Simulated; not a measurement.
# Yb2Tl2, PBE: a self-consistent calculation at fixed positions

Program: an electronic-structure code (development build), plane waves with its own PAW datasets. The cell matches entry 1527557 of the Crystallography Open Database, at 0.990 times its volume per atom.

## Input

Lengths are in Å, energies in eV and positions fractional. Keys for the starting density, mixing and convergence are left out.

```yaml
crystal:
  lattice:
    - [3.81282284, 3.81282284, 0.0]
    - [3.81282284, -3.81282284, 0.0]
    - [0.0, 0.0, 3.81282284]
  atoms:
    - { symbol: Yb, position: [0.0, 0.5, 0.5] }
    - { symbol: Yb, position: [0.5, 0.0, 0.5] }
    - { symbol: Tl, position: [0.0, 0.0, 0.0] }
    - { symbol: Tl, position: [0.5, 0.5, 0.0] }
kpoints:
  mp_grid: { grid: [4, 4, 5], shift: [0.0, 0.0, 0.5] }
magnetization:
  spin_polarized: false
scf:
  occupations: { method: fermi_dirac }
hamiltonian:
  pseudopotentials: { kind: paw }
  xc: pbe
basis:
  ecutwfc: 420
```

## Result

- Free energy: -50480.0765 eV per cell, -12620.0191 eV per atom (its zero depends on the PAW datasets)
- Energy extrapolated to zero smearing: -50479.9888 eV per cell
- Valence electrons: 74
- k-points at the start of the run: 18
- Spin: not polarised

Electrons near each atom are the smooth valence density's integral over a sphere (radii in Å: Yb 1.40, Tl 1.40). The spheres may overlap, only waves up to 11 Å⁻¹ are summed, and the values aren't ionic charges.

| Atom | Electrons |
|---|---|
| Yb 1 | 22.01 |
| Yb 2 | 22.01 |
| Tl 3 | 11.39 |
| Tl 4 | 11.39 |

Long-wave Fourier components of the smooth valence density, as its integral over the cell times exp(-iG·r), in electrons:

| h k l | d, Å | Re | Im |
|---|---|---|---|
| 1 -1 0 | 3.813 | -19.8 | 0.00 |
| 0 0 1 | 3.813 | -19.8 | 0.00 |
| 1 1 0 | 3.813 | -19.8 | 0.00 |
| 0 2 0 | 2.696 | 42.8 | 0.00 |
| 1 1 1 | 2.696 | 42.9 | 0.00 |
| 1 1 -1 | 2.696 | 42.9 | 0.00 |
| 1 -1 1 | 2.696 | 42.9 | 0.00 |
| 1 -1 -1 | 2.696 | 42.9 | 0.00 |
| 2 0 0 | 2.696 | 42.8 | 0.00 |
| 0 2 1 | 2.201 | -17.5 | 0.00 |
| 0 2 -1 | 2.201 | -17.5 | 0.00 |
| 2 0 1 | 2.201 | -17.5 | 0.00 |
| 2 0 -1 | 2.201 | -17.5 | 0.00 |
| 2 -2 0 | 1.906 | 29.5 | 0.00 |

This state isn't known to be the ground state.
